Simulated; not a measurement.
# Hg2Cl4, a composed functional: a self-consistent calculation at fixed positions

Program: an electronic-structure code (development build), plane waves with its own PAW datasets. The cell is a known structure type with other elements put in, at an estimated volume. It was generated, and needn't be a real material.

## Input

Lengths are in Å, energies in eV and positions fractional. Keys for the starting density, mixing and convergence are left out.

```yaml
crystal:
  lattice:
    - [3.890205, 0.0, 0.0]
    - [0.0, 3.890205, 0.0]
    - [0.0, 0.0, 10.979696]
  atoms:
    - { symbol: Hg, position: [0.25, 0.75, 0.25] }
    - { symbol: Hg, position: [0.75, 0.25, 0.75] }
    - { symbol: Cl, position: [0.25, 0.25, 0.3915] }
    - { symbol: Cl, position: [0.25, 0.25, 0.8915] }
    - { symbol: Cl, position: [0.75, 0.75, 0.6085] }
    - { symbol: Cl, position: [0.75, 0.75, 0.1085] }
kpoints:
  mp_grid: { grid: [5, 5, 2], shift: [0.0, 0.0, 0.0] }
magnetization:
  spin_polarized: false
scf:
  occupations: { method: fermi_dirac }
  lower_state_search: "off"
hamiltonian:
  pseudopotentials: { kind: paw }
  xc: { exchange: r2scan, correlation: pbe }
basis:
  ecutwfc: 500
```

## Result

- Free energy: -31990.9735 eV per cell, -5331.8289 eV per atom (its zero depends on the PAW datasets)
- Energy extrapolated to zero smearing: -31990.9735 eV per cell
- Valence electrons: 68
- k-points at the start of the run: 12
- Spin: not polarised

Electrons near each atom are the smooth valence density's integral over a sphere (radii in Å: Hg 1.40, Cl 1.28). The spheres may overlap, only waves up to 11 Å⁻¹ are summed, and the values aren't ionic charges.

| Atom | Electrons |
|---|---|
| Hg 1 | 18.53 |
| Hg 2 | 18.53 |
| Cl 3 | 6.24 |
| Cl 4 | 6.24 |
| Cl 5 | 6.24 |
| Cl 6 | 6.24 |

Long-wave Fourier components of the smooth valence density, as the integral over the cell of the density times exp(-iG·r), in electrons:

| h k l | d, Å | Re | Im |
|---|---|---|---|
| 0 0 2 | 5.490 | -29.2 | 0.00 |
| 0 1 1 | 3.667 | 28.5 | 0.00 |
| 0 1 -1 | 3.667 | -28.5 | 0.00 |
| 1 0 1 | 3.667 | -28.5 | 0.00 |
| 1 0 -1 | 3.667 | 28.5 | 0.00 |
| 0 1 2 | 3.174 | 14.9 | 0.00 |
| 0 1 -2 | 3.174 | -14.9 | 0.00 |
| 1 0 2 | 3.174 | 14.9 | 0.00 |
| 1 0 -2 | 3.174 | -14.9 | 0.00 |
| 1 1 0 | 2.751 | 11.1 | 0.00 |
| 1 -1 0 | 2.751 | -11.1 | 0.00 |
| 0 0 4 | 2.745 | 11.9 | 0.00 |
| 0 1 3 | 2.666 | -22.7 | 0.00 |
| 0 1 -3 | 2.666 | 22.7 | 0.00 |

This state isn't known to be the ground state.
